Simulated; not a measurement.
# Ni2HoSi2, PBE +U: a self-consistent calculation at fixed positions

Program: an electronic-structure code (development build), plane waves with its own PAW datasets. The cell is strained, with displaced atoms. It was generated, and needn't be a real material.

## Input

Lengths are in Å, energies in eV and positions fractional. Keys for the starting density, mixing and convergence are left out.

```yaml
crystal:
  lattice:
    - [0.018888, 3.927386, -0.00071]
    - [4.054808, 0.018888, -0.124985]
    - [2.188033, 1.973995, -4.770101]
  atoms:
    - { symbol: Ni, position: [0.751522, 0.286301, 0.49804] }
    - { symbol: Ni, position: [0.27631, 0.763282, 0.482172] }
    - { symbol: Ho, position: [0.99834, 0.038335, 0.973874] }
    - { symbol: Si, position: [0.353604, 0.367233, 0.214835] }
    - { symbol: Si, position: [0.59155, 0.56611, 0.79205] }
kpoints:
  mp_grid: { grid: [5, 5, 4], shift: [0.0, 0.0, 0.5] }
magnetization:
  spin_polarized: true
scf:
  occupations: { method: fermi_dirac }
hamiltonian:
  pseudopotentials: { kind: paw }
  xc: pbe
  hubbard:
    projectors: all-electron-ortho-atomic
    sites: [{ species: Ho, l: f, u_eff: 5.98 }]
basis:
  ecutwfc: 420
```

## Result

- Free energy: -24272.2397 eV per cell, -4854.4479 eV per atom (its zero depends on the PAW datasets)
- Energy extrapolated to zero smearing: -24272.1902 eV per cell
- Valence electrons: 65
- k-points at the start of the run: 50
- Spin: collinear
- Total spin moment of the cell: about 4.0 μB

Electrons near each atom are the smooth valence density's integral over a sphere (radii in Å: Ni 1.38, Ho 1.40, Si 1.40). The spheres may overlap, only waves up to 11 Å⁻¹ are summed, and the values aren't ionic charges. The spin moments are the program's own, from other spheres that don't overlap.

| Atom | Electrons | Spin moment, μB |
|---|---|---|
| Ni 1 | 17.85 | 0.00 |
| Ni 2 | 17.85 | 0.00 |
| Ho 3 | 18.87 | 4.01 |
| Si 4 | 4.04 | 0.00 |
| Si 5 | 4.03 | 0.00 |

Eigenvalues of the Hubbard occupation matrices (spin up; spin down):

- Ho 3 4f: 1.00 1.00 1.00 1.00 1.00 1.00 1.00; 0.01 0.01 0.01 0.01 1.00 1.00 1.00

Long-wave Fourier components of the smooth valence density, as the integral over the cell of the density times exp(-iG·r), in electrons:

| h k l | d, Å | Re | Im |
|---|---|---|---|
| 0 0 1 | 4.700 | -13.8 | 0.78 |
| 0 1 1 | 3.806 | 16.3 | -2.10 |
| 0 1 0 | 3.636 | 9.78 | -3.89 |
| 1 0 0 | 3.624 | 10.3 | -0.08 |
| 1 0 1 | 3.624 | 12.8 | 2.16 |
| 1 1 1 | 2.832 | -11.5 | 4.66 |
| 1 -1 0 | 2.806 | -11.9 | 1.30 |
| 0 1 2 | 2.557 | 7.97 | 1.27 |
| 1 1 2 | 2.474 | 35.9 | -1.69 |
| 1 -1 -1 | 2.457 | 35.4 | 1.14 |
| 1 0 -1 | 2.450 | 14.7 | -2.11 |
| 1 0 2 | 2.449 | 11.5 | 3.84 |
| 0 1 -1 | 2.406 | 11.0 | -4.43 |
| 1 1 0 | 2.380 | 34.1 | -8.21 |

This state isn't known to be the ground state. An open f shell has many self-consistent states, and a run often ends in a higher one.
